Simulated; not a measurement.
# Se2Tl3, r2SCAN: a self-consistent calculation at fixed positions

Program: an electronic-structure code (development build), plane waves with its own PAW datasets. The cell is disordered. It was generated, and needn't be a real material.

## Input

Lengths are in Å, energies in eV and positions fractional. Keys for the starting density, mixing and convergence are left out.

```yaml
crystal:
  lattice:
    - [4.827788, 0.925244, -0.445441]
    - [-0.028954, 5.932387, 0.237389]
    - [0.754575, 1.138745, 5.146501]
  atoms:
    - { symbol: Se, position: [0.239438, 0.265536, 0.599365] }
    - { symbol: Se, position: [0.248633, 0.558422, 0.961016] }
    - { symbol: Tl, position: [0.714862, 0.851367, 0.723152] }
    - { symbol: Tl, position: [0.015599, 0.024106, 0.149057] }
    - { symbol: Tl, position: [0.716504, 0.522307, 0.316715] }
kpoints:
  mp_grid: { grid: [4, 3, 4], shift: [0.5, 0.0, 0.0] }
magnetization:
  spin_polarized: false
scf:
  occupations: { method: fermi_dirac }
  lower_state_search: "off"
hamiltonian:
  pseudopotentials: { kind: paw }
  xc: r2scan
basis:
  ecutwfc: 500
```

## Result

- Free energy: -45332.4257 eV per cell, -9066.4851 eV per atom (its zero depends on the PAW datasets)
- Energy extrapolated to zero smearing: -45332.3699 eV per cell
- Valence electrons: 71
- k-points at the start of the run: 24
- Spin: not polarised

Electrons near each atom are the smooth valence density's integral over a sphere (radii in Å: Se 1.40, Tl 1.40). The spheres may overlap, only waves up to 11 Å⁻¹ are summed, and the values aren't ionic charges.

| Atom | Electrons |
|---|---|
| Se 1 | 14.85 |
| Se 2 | 14.87 |
| Tl 3 | 11.24 |
| Tl 4 | 11.18 |
| Tl 5 | 11.24 |

Long-wave Fourier components of the smooth valence density, as its integral over the cell times exp(-iG·r), in electrons:

| h k l | d, Å | Re | Im |
|---|---|---|---|
| 0 1 0 | 5.670 | -8.40 | -0.64 |
| 0 0 1 | 5.147 | 2.33 | 4.06 |
| 1 0 0 | 4.850 | 6.64 | -8.93 |
| 0 1 1 | 4.369 | -3.45 | 15.4 |
| 1 1 0 | 4.021 | -7.14 | 4.92 |
| 1 0 1 | 3.619 | 14.1 | -13.3 |
| 1 1 1 | 3.553 | 4.43 | -7.89 |
| 1 0 -1 | 3.447 | -3.58 | -0.76 |
| 0 1 -1 | 3.424 | -2.42 | 9.21 |
| 1 -1 0 | 3.422 | 23.0 | 11.9 |
| 1 -1 -1 | 3.007 | 4.00 | 8.39 |
| 1 1 -1 | 2.887 | 29.4 | 27.5 |
| 0 2 0 | 2.835 | 8.02 | -2.57 |
| 0 2 1 | 2.782 | 8.41 | -26.1 |

This state isn't known to be the ground state.
